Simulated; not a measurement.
# CmAs, a composed functional: a self-consistent calculation at fixed positions

Program: an electronic-structure code (development build), plane waves with its own PAW datasets. The cell matches entry 1008976 of the Crystallography Open Database, at 1.014 times its volume per atom.

## Input

Lengths are in Å, energies in eV and positions fractional. Keys for the starting density, mixing and convergence are left out.

```yaml
crystal:
  lattice:
    - [0.0, 2.964194, 2.964194]
    - [2.964194, 0.0, 2.964194]
    - [2.964194, 2.964194, 0.0]
  atoms:
    - { symbol: Cm, position: [0.5, 0.5, 0.5] }
    - { symbol: As, position: [0.0, 0.0, 0.0] }
kpoints:
  mp_grid: { grid: [5, 5, 5], shift: [0.0, 0.0, 0.0] }
magnetization:
  spin_polarized: false
scf:
  occupations: { method: gaussian, width: 0.1902 }
  lower_state_search: "off"
hamiltonian:
  pseudopotentials: { kind: paw }
  xc: { exchange: slater, correlation: none }
basis:
  ecutwfc: 420
```

## Result

- Free energy: -20192.1497 eV per cell, -10096.0749 eV per atom (its zero depends on the PAW datasets)
- Energy extrapolated to zero smearing: -20191.9169 eV per cell
- Valence electrons: 33
- k-points at the start of the run: 10
- Spin: not polarised

Electrons near each atom are the smooth valence density's integral over a sphere (radii in Å: Cm 1.40, As 1.40). The spheres may overlap, only waves up to 11 Å⁻¹ are summed, and the values aren't ionic charges.

| Atom | Electrons |
|---|---|
| Cm 1 | 15.35 |
| As 2 | 14.13 |

Long-wave Fourier components of the smooth valence density, as its integral over the cell times exp(-iG·r), in electrons:

| h k l | d, Å | Re | Im |
|---|---|---|---|
| 0 0 1 | 3.423 | 0.14 | 0.00 |
| 0 1 0 | 3.423 | 0.14 | 0.00 |
| 1 0 0 | 3.423 | 0.14 | 0.00 |
| 1 1 1 | 3.423 | 0.14 | 0.00 |
| 0 1 1 | 2.964 | 19.4 | 0.00 |
| 1 0 1 | 2.964 | 19.4 | 0.00 |
| 1 1 0 | 2.964 | 19.4 | 0.00 |
| 0 1 -1 | 2.096 | 13.4 | 0.00 |
| 1 0 -1 | 2.096 | 13.4 | 0.00 |
| 1 1 2 | 2.096 | 13.4 | 0.00 |
| 1 2 1 | 2.096 | 13.4 | 0.00 |
| 1 -1 0 | 2.096 | 13.4 | 0.00 |
| 2 1 1 | 2.096 | 13.4 | 0.00 |
| 0 1 2 | 1.788 | 1.93 | 0.00 |

This state isn't known to be the ground state.
